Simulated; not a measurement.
# Pb2F2Br2, PBE: a self-consistent calculation at fixed positions

Program: an electronic-structure code (development build), plane waves with its own PAW datasets. The cell is disordered. It was generated, and needn't be a real material.

## Input

Lengths are in Å, energies in eV and positions fractional. Keys for the starting density, mixing and convergence are left out.

```yaml
crystal:
  lattice:
    - [6.213046, 0.133859, 0.72406]
    - [0.072376, 4.996773, 0.589023]
    - [0.475647, 0.55239, 4.4752]
  atoms:
    - { symbol: Pb, position: [0.479903, 0.336712, 0.114637] }
    - { symbol: Pb, position: [0.694541, 0.754541, 0.439704] }
    - { symbol: F, position: [0.896444, 0.074508, 0.706503] }
    - { symbol: F, position: [0.882707, 0.266842, 0.261472] }
    - { symbol: Br, position: [0.185262, 0.858958, 0.096912] }
    - { symbol: Br, position: [0.099182, 0.480763, 0.729751] }
kpoints:
  mp_grid: { grid: [3, 4, 4], shift: [0.5, 0.0, 0.0] }
magnetization:
  spin_polarized: false
scf:
  occupations: { method: fermi_dirac }
  lower_state_search: "off"
hamiltonian:
  pseudopotentials: { kind: paw }
  xc: pbe
basis:
  ecutwfc: 420
```

## Result

- Free energy: -30993.2202 eV per cell, -5165.5367 eV per atom (its zero depends on the PAW datasets)
- Energy extrapolated to zero smearing: -30993.1612 eV per cell
- Valence electrons: 56
- k-points at the start of the run: 26
- Spin: not polarised

Electrons near each atom are the smooth valence density's integral over a sphere (radii in Å: Pb 1.40, F 0.96, Br 1.40). The spheres may overlap, only waves up to 11 Å⁻¹ are summed, and the values aren't ionic charges.

| Atom | Electrons |
|---|---|
| Pb 1 | 11.81 |
| Pb 2 | 11.75 |
| F 3 | 6.58 |
| F 4 | 6.59 |
| Br 5 | 5.97 |
| Br 6 | 5.93 |

Long-wave Fourier components of the smooth valence density, as its integral over the cell times exp(-iG·r), in electrons:

| h k l | d, Å | Re | Im |
|---|---|---|---|
| 1 0 0 | 6.102 | 1.72 | 9.41 |
| 0 1 0 | 4.887 | -1.85 | -4.57 |
| 0 0 1 | 4.300 | -0.74 | -8.40 |
| 1 0 1 | 3.938 | -1.56 | -3.18 |
| 1 -1 0 | 3.821 | 7.42 | 4.92 |
| 1 1 0 | 3.808 | 5.11 | 2.45 |
| 0 1 1 | 3.682 | -5.53 | -6.68 |
| 1 1 1 | 3.442 | 7.40 | 5.12 |
| 1 0 -1 | 3.204 | -6.99 | -19.2 |
| 2 0 0 | 3.051 | 2.33 | 3.01 |
| 1 -1 -1 | 2.926 | 3.02 | -10.2 |
| 0 1 -1 | 2.909 | 0.45 | -12.5 |
| 1 -1 1 | 2.792 | -10.3 | -9.95 |
| 2 0 1 | 2.788 | 9.06 | 2.64 |

This state isn't known to be the ground state.
